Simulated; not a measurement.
# Co7Sc7, a composed functional +U: a self-consistent calculation at fixed positions

Program: an electronic-structure code (development build), plane waves with its own PAW datasets. The cell is a slab in vacuum. It was generated, and needn't be a real material.

## Input

Lengths are in Å, energies in eV and positions fractional. Keys for the starting density, mixing and convergence are left out.

```yaml
crystal:
  lattice:
    - [4.38569, 0.0, 0.0]
    - [-0.221738, 3.106204, 0.0]
    - [0.0, 0.0, 30.79705876]
  atoms:
    - { symbol: Co, position: [0.71216, 0.976288, 0.27600038], spin: 3.0 }
    - { symbol: Co, position: [0.32516, 0.921211, 0.35911739], spin: 3.0 }
    - { symbol: Co, position: [0.822976, 0.08926, 0.43459702], spin: 3.0 }
    - { symbol: Co, position: [0.294805, 0.011653, 0.49512254], spin: 3.0 }
    - { symbol: Co, position: [0.775971, 0.103904, 0.56604127], spin: 3.0 }
    - { symbol: Co, position: [0.283205, 0.044043, 0.6328126], spin: 3.0 }
    - { symbol: Co, position: [0.802199, 0.094539, 0.72399962], spin: 3.0 }
    - { symbol: Sc, position: [0.203197, 0.585236, 0.27966281] }
    - { symbol: Sc, position: [0.775442, 0.428801, 0.35831694] }
    - { symbol: Sc, position: [0.269027, 0.476686, 0.42709158] }
    - { symbol: Sc, position: [0.733832, 0.490413, 0.50504035] }
    - { symbol: Sc, position: [0.263001, 0.542468, 0.57321503] }
    - { symbol: Sc, position: [0.744185, 0.577707, 0.63402579] }
    - { symbol: Sc, position: [0.314344, 0.534983, 0.7036451] }
kpoints:
  mp_grid: { grid: [4, 6, 1], shift: [0.5, 0.5, 0.0] }
magnetization:
  spin_polarized: true
scf:
  occupations: { method: fermi_dirac }
hamiltonian:
  pseudopotentials: { kind: paw }
  xc: { exchange: rpbe, correlation: pbe }
  hubbard:
    projectors: all-electron-ortho-atomic
    sites: [{ species: Co, l: d, u_eff: 6.1 }]
efield:
  axis: 3
  dipole_correction: true
  amplitude: -0.007
basis:
  ecutwfc: 420
```

## Result

- Free energy: -50875.5428 eV per cell, -3633.9673 eV per atom (its zero depends on the PAW datasets)
- Energy extrapolated to zero smearing: -50875.3623 eV per cell
- Valence electrons: 196
- k-points at the start of the run: 12
- Spin: collinear
- Total spin moment of the cell: about 8.3 μB

Electrons near each atom are the smooth valence density's integral over a sphere (radii in Å: Co 1.39, Sc 1.40). The spheres may overlap, only waves up to 11 Å⁻¹ are summed, and the values aren't ionic charges. The spin moments are the program's own, from other spheres that don't overlap.

| Atom | Electrons | Spin moment, μB |
|---|---|---|
| Co 1 | 16.39 | 1.85 |
| Co 2 | 16.69 | 1.75 |
| Co 3 | 16.73 | 1.69 |
| Co 4 | 16.72 | 1.71 |
| Co 5 | 16.95 | 1.58 |
| Co 6 | 16.92 | 1.63 |
| Co 7 | 16.25 | 1.90 |
| Sc 8 | 9.65 | -0.26 |
| Sc 9 | 9.81 | -0.28 |
| Sc 10 | 10.04 | -0.28 |
| Sc 11 | 10.10 | -0.31 |
| Sc 12 | 10.04 | -0.31 |
| Sc 13 | 9.93 | -0.31 |
| Sc 14 | 9.69 | -0.30 |

Long-wave Fourier components of the smooth valence density, as its integral over the cell times exp(-iG·r), in electrons:

| h k l | d, Å | Re | Im |
|---|---|---|---|
| 0 0 1 | 30.797 | -125 | -1.26 |
| 0 0 2 | 15.399 | 4.15 | -2.18 |
| 0 0 3 | 10.266 | 33.0 | 5.10 |
| 0 0 4 | 7.699 | 5.26 | -1.83 |
| 0 0 5 | 6.159 | -17.7 | -3.22 |
| 0 0 6 | 5.133 | -14.6 | 3.99 |
| 0 0 7 | 4.400 | 20.7 | -3.63 |
| 1 0 0 | 4.375 | -6.06 | 7.12 |
| 1 0 1 | 4.331 | 3.60 | 4.63 |
| 1 0 -1 | 4.331 | 4.81 | -1.29 |
| 1 0 2 | 4.208 | 0.56 | -8.24 |
| 1 0 -2 | 4.208 | 1.03 | -9.48 |
| 1 0 3 | 4.024 | -6.13 | -11.6 |
| 1 0 -3 | 4.024 | -5.10 | 0.07 |

This state isn't known to be the ground state.
